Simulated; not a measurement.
# Ag4Te2, a composed functional: a self-consistent calculation at fixed positions

Program: an electronic-structure code (development build), plane waves with its own PAW datasets. The cell is a known structure type with other elements put in, then strained and with its atoms displaced. It was generated, and needn't be a real material.

## Input

Lengths are in Å, energies in eV and positions fractional. Keys for the starting density, mixing and convergence are left out.

```yaml
crystal:
  lattice:
    - [-3.315105, 3.217118, 2.685362]
    - [3.450851, -3.248774, 2.87323]
    - [3.315522, 3.249191, -2.720889]
  atoms:
    - { symbol: Ag, position: [0.657802, 0.16127, 0.808953] }
    - { symbol: Ag, position: [0.150256, 0.352225, 0.509711] }
    - { symbol: Ag, position: [0.33705, 0.802125, 0.152295] }
    - { symbol: Ag, position: [0.836076, 0.638773, 0.460054] }
    - { symbol: Te, position: [0.247184, 0.256289, 0.997557] }
    - { symbol: Te, position: [0.745781, 0.732767, 0.003581] }
kpoints:
  mp_grid: { grid: [4, 4, 4], shift: [0.5, 0.0, 0.5] }
magnetization:
  spin_polarized: false
scf:
  occupations: { method: fermi_dirac, width: 0.1018 }
  lower_state_search: "off"
hamiltonian:
  pseudopotentials: { kind: paw }
  xc: { exchange: { slater: 0.69, pbe: 0.31 }, correlation: pbe }
basis:
  ecutwfc: 420
```

## Result

- Free energy: -43514.3389 eV per cell, -7252.3898 eV per atom (its zero depends on the PAW datasets)
- Energy extrapolated to zero smearing: -43514.2936 eV per cell
- Valence electrons: 108
- k-points at the start of the run: 32
- Spin: not polarised

Electrons near each atom are the smooth valence density's integral over a sphere (radii in Å: Ag 1.40, Te 1.40). The spheres may overlap, only waves up to 11 Å⁻¹ are summed, and the values aren't ionic charges.

| Atom | Electrons |
|---|---|
| Ag 1 | 18.02 |
| Ag 2 | 18.04 |
| Ag 3 | 18.08 |
| Ag 4 | 18.09 |
| Te 5 | 14.31 |
| Te 6 | 14.32 |

Long-wave Fourier components of the smooth valence density, as the integral over the cell of the density times exp(-iG·r), in electrons:

| h k l | d, Å | Re | Im |
|---|---|---|---|
| 0 0 1 | 4.674 | 8.49 | -1.24 |
| 1 -1 0 | 4.672 | 3.30 | 2.95 |
| 0 1 0 | 4.394 | -7.85 | 0.90 |
| 0 1 -1 | 4.237 | -5.33 | -0.97 |
| 1 0 -1 | 4.196 | -6.12 | -0.51 |
| 1 0 0 | 4.190 | 0.41 | 0.46 |
| 1 -1 -1 | 3.380 | 0.90 | 3.61 |
| 1 -1 1 | 3.233 | -1.85 | -1.86 |
| 1 1 -1 | 2.777 | 29.9 | -1.40 |
| 1 -2 0 | 2.689 | -31.1 | 1.95 |
| 0 1 1 | 2.678 | 38.2 | 7.46 |
| 1 -2 1 | 2.615 | 34.7 | 0.50 |
| 1 0 -2 | 2.598 | 38.4 | -7.65 |
| 1 0 1 | 2.594 | -31.0 | -4.32 |

This state isn't known to be the ground state.
